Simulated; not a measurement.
# Pb2Ti2O6, r2SCAN: a self-consistent calculation at fixed positions

Program: an electronic-structure code (development build), plane waves with its own PAW datasets. The cell matches entry 2107524 of the Crystallography Open Database, at 0.982 times its volume per atom.

## Input

Lengths are in Å, energies in eV and positions fractional. Keys for the starting density, mixing and convergence are left out.

```yaml
crystal:
  lattice:
    - [3.89746299, 0.0, 0.0]
    - [0.0, 3.89746299, 0.0]
    - [0.0, 0.0, 8.15553897]
  atoms:
    - { symbol: Pb, position: [0.0, 0.0, 0.0] }
    - { symbol: Pb, position: [0.0, 0.0, 0.5] }
    - { symbol: Ti, position: [0.5, 0.5, 0.26625] }
    - { symbol: Ti, position: [0.5, 0.5, 0.76625] }
    - { symbol: O, position: [0.5, 0.5, 0.048] }
    - { symbol: O, position: [0.5, 0.5, 0.548] }
    - { symbol: O, position: [0.5, 0.0, 0.298] }
    - { symbol: O, position: [0.5, 0.0, 0.798] }
    - { symbol: O, position: [0.0, 0.5, 0.298] }
    - { symbol: O, position: [0.0, 0.5, 0.798] }
kpoints:
  mp_grid: { grid: [5, 5, 3], shift: [0.5, 0.5, 0.0] }
magnetization:
  spin_polarized: true
scf:
  occupations: { method: fermi_dirac }
hamiltonian:
  pseudopotentials: { kind: paw }
  xc: r2scan
basis:
  ecutwfc: 500
```

## Result

- Free energy: -32271.7238 eV per cell, -3227.1724 eV per atom (its zero depends on the PAW datasets)
- Energy extrapolated to zero smearing: -32271.7238 eV per cell
- Valence electrons: 88
- k-points at the start of the run: 12
- Spin: collinear, with every site's spin moment under 0.01 μB

Electrons near each atom are the smooth valence density's integral over a sphere (radii in Å: Pb 1.40, Ti 1.40, O 0.95). The spheres may overlap, only waves up to 11 Å⁻¹ are summed, and the values aren't ionic charges.

| Atom | Electrons |
|---|---|
| Pb 1 | 11.82 |
| Pb 2 | 11.82 |
| Ti 3 | 12.05 |
| Ti 4 | 12.05 |
| O 5 | 5.74 |
| O 6 | 5.74 |
| O 7 | 5.75 |
| O 8 | 5.75 |
| O 9 | 5.75 |
| O 10 | 5.75 |

Long-wave Fourier components of the smooth valence density, as its integral over the cell times exp(-iG·r), in electrons:

| h k l | d, Å | Re | Im |
|---|---|---|---|
| 0 0 2 | 4.078 | -6.55 | 9.30 |
| 0 1 0 | 3.897 | -8.67 | 0.00 |
| 1 0 0 | 3.897 | -8.67 | 0.00 |
| 0 1 2 | 2.817 | 20.2 | 2.15 |
| 0 1 -2 | 2.817 | 20.2 | -2.15 |
| 1 0 2 | 2.817 | 20.2 | 2.15 |
| 1 0 -2 | 2.817 | 20.2 | -2.15 |
| 1 1 0 | 2.756 | 18.4 | 0.00 |
| 1 -1 0 | 2.756 | 18.4 | 0.00 |
| 1 1 2 | 2.283 | 17.5 | -10.1 |
| 1 1 -2 | 2.283 | 17.5 | 10.1 |
| 1 -1 2 | 2.283 | 17.5 | -10.1 |
| 1 -1 -2 | 2.283 | 17.5 | 10.1 |
| 0 0 4 | 2.039 | 24.5 | -21.6 |

This state isn't known to be the ground state.
